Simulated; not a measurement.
# ClF3, PBE: a self-consistent calculation at fixed positions

Program: an electronic-structure code (development build), plane waves with its own PAW datasets. The system is an isolated atom, molecule or cluster in a periodic box.

## Input

Lengths are in Å, energies in eV and positions fractional. Keys for the starting density, mixing and convergence are left out.

```yaml
crystal:
  lattice:
    - [9.531091, 0.0, 0.0]
    - [0.0, 9.179396, 0.0]
    - [0.0, 0.0, 8.20691]
  atoms:
    - { symbol: Cl, position: [0.512171058, 0.520338967, 0.487453358] }
    - { symbol: F, position: [0.632566666, 0.618489021, 0.446193039] }
    - { symbol: F, position: [0.367433334, 0.557225623, 0.42671848] }
    - { symbol: F, position: [0.533697217, 0.381510979, 0.57328152] }
kpoints:
  mp_grid: { grid: [1, 1, 1], shift: [0.0, 0.0, 0.0] }
magnetization:
  spin_polarized: false
scf:
  occupations: { method: fermi_dirac }
  lower_state_search: "off"
hamiltonian:
  pseudopotentials: { kind: paw }
  xc: pbe
basis:
  ecutwfc: 420
```

## Result

- Free energy: -3494.7580 eV per cell, -873.6895 eV per atom (its zero depends on the PAW datasets)
- Energy extrapolated to zero smearing: -3494.7580 eV per cell
- Valence electrons: 28
- k-points at the start of the run: 1
- Spin: not polarised

Electrons near each atom are the smooth valence density's integral over a sphere (radii in Å: Cl 1.28, F 0.96). The spheres may overlap, only waves up to 11 Å⁻¹ are summed, and the values aren't ionic charges.

| Atom | Electrons |
|---|---|
| Cl 1 | 9.43 |
| F 2 | 6.90 |
| F 3 | 6.89 |
| F 4 | 6.93 |

Long-wave Fourier components of the smooth valence density, as its integral over the cell times exp(-iG·r), in electrons:

| h k l | d, Å | Re | Im |
|---|---|---|---|
| 1 0 0 | 9.531 | -22.2 | 1.92 |
| 0 1 0 | 9.179 | -22.7 | 3.23 |
| 0 0 1 | 8.207 | -24.7 | -2.76 |
| 1 1 0 | 6.612 | 17.3 | -1.38 |
| 1 -1 0 | 6.612 | 18.7 | 0.46 |
| 1 0 1 | 6.219 | 18.4 | -0.88 |
| 1 0 -1 | 6.219 | 20.7 | -2.93 |
| 0 1 1 | 6.118 | 24.5 | -0.36 |
| 0 1 -1 | 6.118 | 15.4 | -5.71 |
| 1 1 1 | 5.149 | -17.4 | 1.07 |
| 1 1 -1 | 5.149 | -12.7 | 2.04 |
| 1 -1 1 | 5.149 | -11.9 | -2.36 |
| 1 -1 -1 | 5.149 | -21.4 | 1.57 |
| 2 0 0 | 4.766 | 9.49 | -3.39 |

This state isn't known to be the ground state.
